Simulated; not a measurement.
# ZnGeS2, PBE: a self-consistent calculation at fixed positions

Program: an electronic-structure code (development build), plane waves with its own PAW datasets. The cell is a known structure type with other elements put in, then strained and with its atoms displaced. It was generated, and needn't be a real material.

## Input

Lengths are in Å, energies in eV and positions fractional. Keys for the starting density, mixing and convergence are left out.

```yaml
crystal:
  lattice:
    - [0.001465, 3.331046, 3.331802]
    - [3.327579, 4.7e-05, 3.33322]
    - [3.329513, 3.334398, -0.001887]
  atoms:
    - { symbol: Zn, position: [0.745025, 0.763156, 0.749487] }
    - { symbol: Ge, position: [0.50272, 0.51204, 0.491778] }
    - { symbol: S, position: [0.999684, 0.998544, 0.00228] }
    - { symbol: S, position: [0.248008, 0.251152, 0.247996] }
kpoints:
  mp_grid: { grid: [5, 5, 5], shift: [0.0, 0.0, 0.0] }
magnetization:
  spin_polarized: false
scf:
  occupations: { method: fermi_dirac }
  lower_state_search: "off"
hamiltonian:
  pseudopotentials: { kind: paw }
  xc: pbe
basis:
  ecutwfc: 420
```

## Result

- Free energy: -9416.1718 eV per cell, -2354.0429 eV per atom (its zero depends on the PAW datasets)
- Energy extrapolated to zero smearing: -9416.1320 eV per cell
- Valence electrons: 38
- k-points at the start of the run: 63
- Spin: not polarised

Electrons near each atom are the smooth valence density's integral over a sphere (radii in Å: Zn 1.40, Ge 1.40, S 1.32). The spheres may overlap, only waves up to 11 Å⁻¹ are summed, and the values aren't ionic charges.

| Atom | Electrons |
|---|---|
| Zn 1 | 10.94 |
| Ge 2 | 12.47 |
| S 3 | 5.02 |
| S 4 | 5.06 |

Long-wave Fourier components of the smooth valence density, as its integral over the cell times exp(-iG·r), in electrons:

| h k l | d, Å | Re | Im |
|---|---|---|---|
| 0 0 1 | 3.849 | -7.15 | 5.19 |
| 1 1 1 | 3.846 | -7.68 | -5.35 |
| 0 1 0 | 3.846 | -6.40 | 6.61 |
| 1 0 0 | 3.844 | -7.43 | 5.98 |
| 1 1 0 | 3.333 | 1.22 | -0.47 |
| 1 0 1 | 3.333 | 1.25 | -0.07 |
| 0 1 1 | 3.328 | 1.27 | 0.43 |
| 0 1 -1 | 2.358 | 18.3 | -1.65 |
| 1 1 2 | 2.356 | 18.4 | -0.22 |
| 2 1 1 | 2.356 | 18.4 | -0.55 |
| 1 0 -1 | 2.355 | 18.3 | -0.33 |
| 1 2 1 | 2.355 | 18.3 | -1.87 |
| 1 -1 0 | 2.354 | 18.3 | 1.32 |
| 1 1 -1 | 2.011 | -6.11 | 6.70 |

This state isn't known to be the ground state.
